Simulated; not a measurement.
# Cr3Cl8, a composed functional: a self-consistent calculation at fixed positions

Program: an electronic-structure code (development build), plane waves with its own PAW datasets. The cell is a crystal's, with a point defect. It was generated, and needn't be a real material.

## Input

Lengths are in Å, energies in eV and positions fractional. Keys for the starting density, mixing and convergence are left out.

```yaml
crystal:
  lattice:
    - [6.534219, 0.093746, 0.147342]
    - [0.084345, 5.994122, 0.049923]
    - [0.154886, 0.058328, 7.021748]
  atoms:
    - { symbol: Cr, position: [0.023008, 0.017976, 0.025873] }
    - { symbol: Cr, position: [0.985508, 0.014825, 0.502166] }
    - { symbol: Cr, position: [0.477968, 0.499729, 0.266849] }
    - { symbol: Cl, position: [0.359603, 0.263467, 0.011094] }
    - { symbol: Cl, position: [0.351801, 0.255501, 0.502608] }
    - { symbol: Cl, position: [0.649763, 0.743318, 0.021689] }
    - { symbol: Cl, position: [0.625615, 0.755138, 0.526799] }
    - { symbol: Cl, position: [0.874893, 0.256397, 0.253632] }
    - { symbol: Cl, position: [0.860817, 0.256835, 0.732979] }
    - { symbol: Cl, position: [0.115442, 0.79356, 0.273674] }
    - { symbol: Cl, position: [0.113009, 0.760702, 0.728769] }
kpoints:
  mp_grid: { grid: [3, 3, 3], shift: [0.5, 0.0, 0.0] }
magnetization:
  spin_polarized: false
scf:
  occupations: { method: fermi_dirac }
  lower_state_search: "off"
hamiltonian:
  pseudopotentials: { kind: paw }
  xc: { exchange: r2scan, correlation: pbe }
basis:
  ecutwfc: 500
```

## Result

- Free energy: -18820.9357 eV per cell, -1710.9942 eV per atom (its zero depends on the PAW datasets)
- Energy extrapolated to zero smearing: -18820.6657 eV per cell
- Valence electrons: 98
- k-points at the start of the run: 14
- Spin: not polarised

Electrons near each atom are the smooth valence density's integral over a sphere (radii in Å: Cr 1.40, Cl 1.28). The spheres may overlap, only waves up to 11 Å⁻¹ are summed, and the values aren't ionic charges.

| Atom | Electrons |
|---|---|
| Cr 1 | 12.85 |
| Cr 2 | 13.15 |
| Cr 3 | 12.72 |
| Cl 4 | 6.17 |
| Cl 5 | 6.19 |
| Cl 6 | 6.16 |
| Cl 7 | 6.14 |
| Cl 8 | 6.28 |
| Cl 9 | 6.20 |
| Cl 10 | 6.34 |
| Cl 11 | 6.20 |

Long-wave Fourier components of the smooth valence density, as its integral over the cell times exp(-iG·r), in electrons:

| h k l | d, Å | Re | Im |
|---|---|---|---|
| 0 0 1 | 7.016 | -4.05 | -14.4 |
| 1 0 0 | 6.527 | 14.2 | -1.67 |
| 0 1 0 | 5.992 | 12.9 | -2.68 |
| 1 0 1 | 4.888 | -2.72 | 8.00 |
| 1 0 -1 | 4.677 | 2.20 | -10.6 |
| 0 1 1 | 4.592 | -0.83 | 7.51 |
| 0 1 -1 | 4.521 | 1.03 | -9.32 |
| 1 1 0 | 4.477 | 32.5 | -2.08 |
| 1 -1 0 | 4.354 | 36.2 | 1.91 |
| 1 1 1 | 3.848 | -2.72 | -14.5 |
| 1 -1 1 | 3.730 | 1.58 | -15.5 |
| 1 1 -1 | 3.704 | -3.17 | 9.16 |
| 1 -1 -1 | 3.670 | -0.20 | 10.5 |
| 0 0 2 | 3.508 | 9.73 | -5.32 |

This state isn't known to be the ground state.
